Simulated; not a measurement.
# Cu8BaS6, r2SCAN: a self-consistent calculation at fixed positions

Program: an electronic-structure code (development build), plane waves with its own PAW datasets. The cell is a crystal's, with a point defect. It was generated, and needn't be a real material.

## Input

Lengths are in Å, energies in eV and positions fractional. Keys for the starting density, mixing and convergence are left out.

```yaml
crystal:
  lattice:
    - [4.064891, -0.005594, -0.038489]
    - [2.042, -6.725851, -0.0515]
    - [0.098379, -0.04827, -10.235516]
  atoms:
    - { symbol: Cu, position: [0.098525, 0.789334, 0.47306] }
    - { symbol: Cu, position: [0.898571, 0.213634, 0.969101] }
    - { symbol: Cu, position: [0.898762, 0.200907, 0.534894] }
    - { symbol: Cu, position: [0.112981, 0.789121, 0.031218] }
    - { symbol: Ba, position: [0.243892, 0.501518, 0.75174] }
    - { symbol: S, position: [0.074467, 0.873111, 0.252251] }
    - { symbol: S, position: [0.945373, 0.140084, 0.753854] }
    - { symbol: S, position: [0.638627, 0.697709, 0.551666] }
    - { symbol: S, position: [0.337231, 0.299209, 0.052297] }
    - { symbol: S, position: [0.354262, 0.299255, 0.445954] }
    - { symbol: S, position: [0.656122, 0.694102, 0.946986] }
    - { symbol: Cu, position: [0.504061, 0.0028, 0.624496] }
    - { symbol: Cu, position: [0.499737, 0.994662, 0.128557] }
    - { symbol: Cu, position: [0.516127, 0.997746, 0.370225] }
    - { symbol: Cu, position: [0.484134, 0.008476, 0.873129] }
kpoints:
  mp_grid: { grid: [5, 3, 2], shift: [0.5, 0.0, 0.0] }
magnetization:
  spin_polarized: false
scf:
  occupations: { method: fermi_dirac }
  lower_state_search: "off"
hamiltonian:
  pseudopotentials: { kind: paw }
  xc: r2scan
basis:
  ecutwfc: 500
```

## Result

- Free energy: -64455.8563 eV per cell, -4297.0571 eV per atom (its zero depends on the PAW datasets)
- Energy extrapolated to zero smearing: -64455.7268 eV per cell
- Valence electrons: 198
- k-points at the start of the run: 16
- Spin: not polarised

Electrons near each atom are the smooth valence density's integral over a sphere (radii in Å: Cu 1.40, Ba 1.40, S 1.32). The spheres may overlap, only waves up to 11 Å⁻¹ are summed, and the values aren't ionic charges.

| Atom | Electrons |
|---|---|
| Cu 1 | 18.69 |
| Cu 2 | 18.76 |
| Cu 3 | 18.70 |
| Cu 4 | 18.64 |
| Ba 5 | 7.40 |
| S 6 | 5.39 |
| S 7 | 5.50 |
| S 8 | 5.49 |
| S 9 | 5.41 |
| S 10 | 5.37 |
| S 11 | 5.45 |
| Cu 12 | 18.69 |
| Cu 13 | 18.67 |
| Cu 14 | 18.67 |
| Cu 15 | 18.68 |

Long-wave Fourier components of the smooth valence density, as its integral over the cell times exp(-iG·r), in electrons:

| h k l | d, Å | Re | Im |
|---|---|---|---|
| 0 0 1 | 10.234 | 0.07 | 9.06 |
| 0 1 0 | 6.723 | 82.0 | -0.52 |
| 0 1 1 | 5.643 | 13.9 | -8.36 |
| 0 1 -1 | 5.595 | -17.1 | 6.50 |
| 0 0 2 | 5.117 | 59.9 | -1.03 |
| 0 1 2 | 4.090 | 10.8 | -0.03 |
| 0 1 -2 | 4.053 | 8.41 | 1.85 |
| 1 1 0 | 3.893 | -15.7 | 4.53 |
| 1 0 0 | 3.888 | -14.7 | -5.83 |
| 1 1 1 | 3.665 | 9.70 | -3.88 |
| 1 0 1 | 3.653 | -7.35 | -2.10 |
| 1 0 -1 | 3.616 | 6.95 | -4.89 |
| 1 1 -1 | 3.614 | -10.4 | -5.14 |
| 0 0 3 | 3.411 | -0.45 | -0.65 |

This state isn't known to be the ground state.
